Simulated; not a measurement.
# Se4BeNb2, a composed functional: a self-consistent calculation at fixed positions

Program: an electronic-structure code (development build), plane waves with its own PAW datasets. The cell is a known structure type with other elements put in, then strained and with its atoms displaced. It was generated, and needn't be a real material.

## Input

Lengths are in Å, energies in eV and positions fractional. Keys for the starting density, mixing and convergence are left out.

```yaml
crystal:
  lattice:
    - [-0.000332, 3.423839, 0.000821]
    - [3.909207, -1.711002, 5.404296]
    - [2.990754, -0.001586, -5.404607]
  atoms:
    - { symbol: Se, position: [0.637548, 0.275847, 0.976024] }
    - { symbol: Se, position: [0.363022, 0.729878, 0.022926] }
    - { symbol: Be, position: [0.953532, 0.966536, 0.957156] }
    - { symbol: Se, position: [0.865762, 0.806478, 0.53857] }
    - { symbol: Se, position: [0.034471, 0.198505, 0.452747] }
    - { symbol: Nb, position: [0.210501, 0.552417, 0.365909] }
    - { symbol: Nb, position: [0.796491, 0.519206, 0.697448] }
kpoints:
  mp_grid: { grid: [6, 3, 3], shift: [0.0, 0.0, 0.0] }
magnetization:
  spin_polarized: false
scf:
  occupations: { method: fermi_dirac }
  lower_state_search: "off"
hamiltonian:
  pseudopotentials: { kind: paw }
  xc: { exchange: { pbe: 0.89, b88: 0.11 }, correlation: lda }
basis:
  ecutwfc: 420
```

## Result

- Free energy: -31330.6622 eV per cell, -4475.8089 eV per atom (its zero depends on the PAW datasets)
- Energy extrapolated to zero smearing: -31330.6278 eV per cell
- Valence electrons: 92
- k-points at the start of the run: 28
- Spin: not polarised

Electrons near each atom are the smooth valence density's integral over a sphere (radii in Å: Se 1.40, Be 1.31, Nb 1.40). The spheres may overlap, only waves up to 11 Å⁻¹ are summed, and the values aren't ionic charges.

| Atom | Electrons |
|---|---|
| Se 1 | 15.08 |
| Se 2 | 15.31 |
| Be 3 | 1.63 |
| Se 4 | 15.67 |
| Se 5 | 15.20 |
| Nb 6 | 11.82 |
| Nb 7 | 11.73 |

Long-wave Fourier components of the smooth valence density, as its integral over the cell times exp(-iG·r), in electrons:

| h k l | d, Å | Re | Im |
|---|---|---|---|
| 0 1 0 | 6.037 | -14.2 | 4.96 |
| 0 0 1 | 5.591 | -8.46 | 1.85 |
| 0 1 -1 | 5.405 | -0.07 | -0.05 |
| 0 1 1 | 3.438 | -4.36 | -3.70 |
| 0 2 -1 | 3.309 | -3.87 | 0.96 |
| 1 0 0 | 3.294 | 8.55 | 6.26 |
| 1 -1 0 | 3.294 | -3.42 | 4.38 |
| 0 1 -2 | 3.086 | -5.53 | 1.80 |
| 0 2 0 | 3.019 | -25.7 | -4.43 |
| 1 0 -1 | 2.995 | -16.5 | -2.58 |
| 1 -1 1 | 2.993 | -9.38 | -4.26 |
| 0 0 2 | 2.795 | 32.6 | 3.71 |
| 1 -1 -1 | 2.704 | -39.6 | -8.69 |
| 1 0 1 | 2.704 | -45.2 | -3.72 |

This state isn't known to be the ground state.
